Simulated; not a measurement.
# Ti6Se2Rh2TbSi2, a composed functional +U: a self-consistent calculation at fixed positions

Program: an electronic-structure code (development build), plane waves with its own PAW datasets. The cell is a stack of two films. It was generated, and needn't be a real material.

## Input

Lengths are in Å, energies in eV and positions fractional. Keys for the starting density, mixing and convergence are left out.

```yaml
crystal:
  lattice:
    - [4.084998, 0.00339, 0.015583]
    - [-0.00339, -4.176625, -0.000897]
    - [0.054589, 0.003141, 14.282801]
  atoms:
    - { symbol: Ti, position: [0.981612, 0.166809, 0.219977] }
    - { symbol: Ti, position: [0.980948, 0.141646, 0.528323] }
    - { symbol: Ti, position: [0.011611, 0.659824, 0.067365] }
    - { symbol: Ti, position: [0.008785, 0.670595, 0.376938] }
    - { symbol: Ti, position: [0.538316, 0.202329, 0.065792] }
    - { symbol: Ti, position: [0.516982, 0.199248, 0.370437] }
    - { symbol: Se, position: [0.436082, 0.628645, 0.225543] }
    - { symbol: Se, position: [0.531962, 0.660084, 0.515697] }
    - { symbol: Rh, position: [0.916592, 0.398321, 0.859082] }
    - { symbol: Rh, position: [0.336685, 0.846724, 0.845022] }
    - { symbol: Tb, position: [0.41492, 0.374087, 0.688576] }
    - { symbol: Si, position: [0.867107, 0.881482, 0.746076] }
    - { symbol: Si, position: [0.389353, 0.40006, 0.92288] }
kpoints:
  mp_grid: { grid: [5, 4, 2], shift: [0.0, 0.0, 0.5] }
magnetization:
  spin_polarized: false
scf:
  occupations: { method: fermi_dirac }
hamiltonian:
  pseudopotentials: { kind: paw }
  xc: { exchange: r2scan, correlation: pbe }
  hubbard:
    projectors: all-electron-ortho-atomic
    sites:
      - { species: Rh, l: d, u_eff: 3.39 }
      - { species: Tb, l: f, u_eff: 6.77 }
      - { species: Ti, l: d, u_eff: 4.5 }
basis:
  ecutwfc: 500
```

## Result

- Free energy: -50013.3591 eV per cell, -3847.1815 eV per atom (its zero depends on the PAW datasets)
- Energy extrapolated to zero smearing: -50013.2365 eV per cell
- Valence electrons: 165
- k-points at the start of the run: 20
- Spin: not polarised

Electrons near each atom are the smooth valence density's integral over a sphere (radii in Å: Ti 1.40, Se 1.40, Rh 1.40, Tb 1.40, Si 1.40). The spheres may overlap, only waves up to 11 Å⁻¹ are summed, and the values aren't ionic charges.

| Atom | Electrons |
|---|---|
| Ti 1 | 10.78 |
| Ti 2 | 10.64 |
| Ti 3 | 10.66 |
| Ti 4 | 10.81 |
| Ti 5 | 10.84 |
| Ti 6 | 10.78 |
| Se 7 | 15.24 |
| Se 8 | 15.26 |
| Rh 9 | 16.69 |
| Rh 10 | 16.67 |
| Tb 11 | 16.75 |
| Si 12 | 3.45 |
| Si 13 | 4.42 |

Eigenvalues of the Hubbard occupation matrices (for one spin):

- Ti 1 3d: 0.08 0.10 0.14 0.28 0.82
- Ti 2 3d: 0.09 0.09 0.13 0.20 0.86
- Ti 3 3d: 0.08 0.11 0.12 0.22 0.82
- Ti 4 3d: 0.08 0.10 0.14 0.40 0.75
- Ti 5 3d: 0.09 0.15 0.17 0.20 0.76
- Ti 6 3d: 0.09 0.12 0.14 0.24 0.84
- Rh 9 4d: 0.79 0.85 0.86 0.89 0.90
- Rh 10 4d: 0.80 0.83 0.85 0.89 0.90
- Tb 11 4f: 0.00 0.01 0.01 1.00 1.00 1.00 1.00

Long-wave Fourier components of the smooth valence density, as its integral over the cell times exp(-iG·r), in electrons:

| h k l | d, Å | Re | Im |
|---|---|---|---|
| 0 0 1 | 14.283 | -1.30 | -0.12 |
| 0 0 2 | 7.141 | -7.88 | 11.0 |
| 0 0 3 | 4.761 | -24.2 | 0.99 |
| 0 1 0 | 4.177 | -22.5 | -3.42 |
| 1 0 0 | 4.085 | -13.8 | -9.96 |
| 0 1 -1 | 4.009 | -6.32 | 2.84 |
| 0 1 1 | 4.008 | 5.68 | -4.87 |
| 1 0 1 | 3.935 | 16.2 | -7.83 |
| 1 0 -1 | 3.920 | 3.45 | 0.29 |
| 0 1 -2 | 3.606 | 13.1 | 2.21 |
| 0 1 2 | 3.605 | -3.12 | 7.52 |
| 0 0 4 | 3.571 | -4.18 | -12.8 |
| 1 0 2 | 3.558 | 6.49 | 24.2 |
| 1 0 -2 | 3.534 | 5.60 | 2.24 |

This state isn't known to be the ground state.
